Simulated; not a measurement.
# CaTiO3, PBEsol: a self-consistent calculation at fixed positions

Program: an electronic-structure code (development build), plane waves with its own PAW datasets. The cell is a known structure type with other elements put in, at an estimated volume. It was generated, and needn't be a real material.

## Input

Lengths are in Å, energies in eV and positions fractional. Keys for the starting density, mixing and convergence are left out.

```yaml
crystal:
  lattice:
    - [3.80576064, 0.0, 0.0]
    - [0.0096281, 3.80575161, 0.0]
    - [0.0096281, 0.00960902, 3.80573253]
  atoms:
    - { symbol: Ca, position: [0.0, 0.0, 0.0] }
    - { symbol: Ti, position: [0.487, 0.487, 0.487] }
    - { symbol: O, position: [0.5092, 0.5092, 0.0189] }
    - { symbol: O, position: [0.0189, 0.5092, 0.5092] }
    - { symbol: O, position: [0.5092, 0.0189, 0.5092] }
kpoints:
  mp_grid: { grid: [5, 5, 5], shift: [0.0, 0.0, 0.0] }
magnetization:
  spin_polarized: false
scf:
  occupations: { method: fermi_dirac }
  lower_state_search: "off"
hamiltonian:
  pseudopotentials: { kind: paw }
  xc: pbesol
basis:
  ecutwfc: 420
```

## Result

- Free energy: -5958.2068 eV per cell, -1191.6414 eV per atom (its zero depends on the PAW datasets)
- Energy extrapolated to zero smearing: -5958.2068 eV per cell
- Valence electrons: 40
- k-points at the start of the run: 19
- Spin: not polarised

Electrons near each atom are the smooth valence density's integral over a sphere (radii in Å: Ca 1.40, Ti 1.40, O 0.95). The spheres may overlap, only waves up to 11 Å⁻¹ are summed, and the values aren't ionic charges.

| Atom | Electrons |
|---|---|
| Ca 1 | 8.39 |
| Ti 2 | 12.92 |
| O 3 | 5.77 |
| O 4 | 5.77 |
| O 5 | 5.77 |

Long-wave Fourier components of the smooth valence density, as the integral over the cell of the density times exp(-iG·r), in electrons:

| h k l | d, Å | Re | Im |
|---|---|---|---|
| 0 0 1 | 3.806 | -6.87 | -0.71 |
| 0 1 0 | 3.806 | -6.87 | -0.71 |
| 1 0 0 | 3.806 | -6.87 | -0.71 |
| 0 1 1 | 2.695 | 7.50 | 2.10 |
| 1 0 1 | 2.695 | 7.50 | 2.10 |
| 1 1 0 | 2.695 | 7.50 | 2.10 |
| 0 1 -1 | 2.688 | 7.48 | 0.00 |
| 1 0 -1 | 2.688 | 7.48 | 0.00 |
| 1 -1 0 | 2.688 | 7.48 | 0.00 |
| 1 1 1 | 2.203 | 8.88 | -3.76 |
| 1 1 -1 | 2.195 | 8.94 | -1.26 |
| 1 -1 1 | 2.195 | 8.94 | -1.26 |
| 1 -1 -1 | 2.195 | 8.94 | 1.26 |
| 0 0 2 | 1.903 | 16.0 | -0.62 |

This state isn't known to be the ground state.
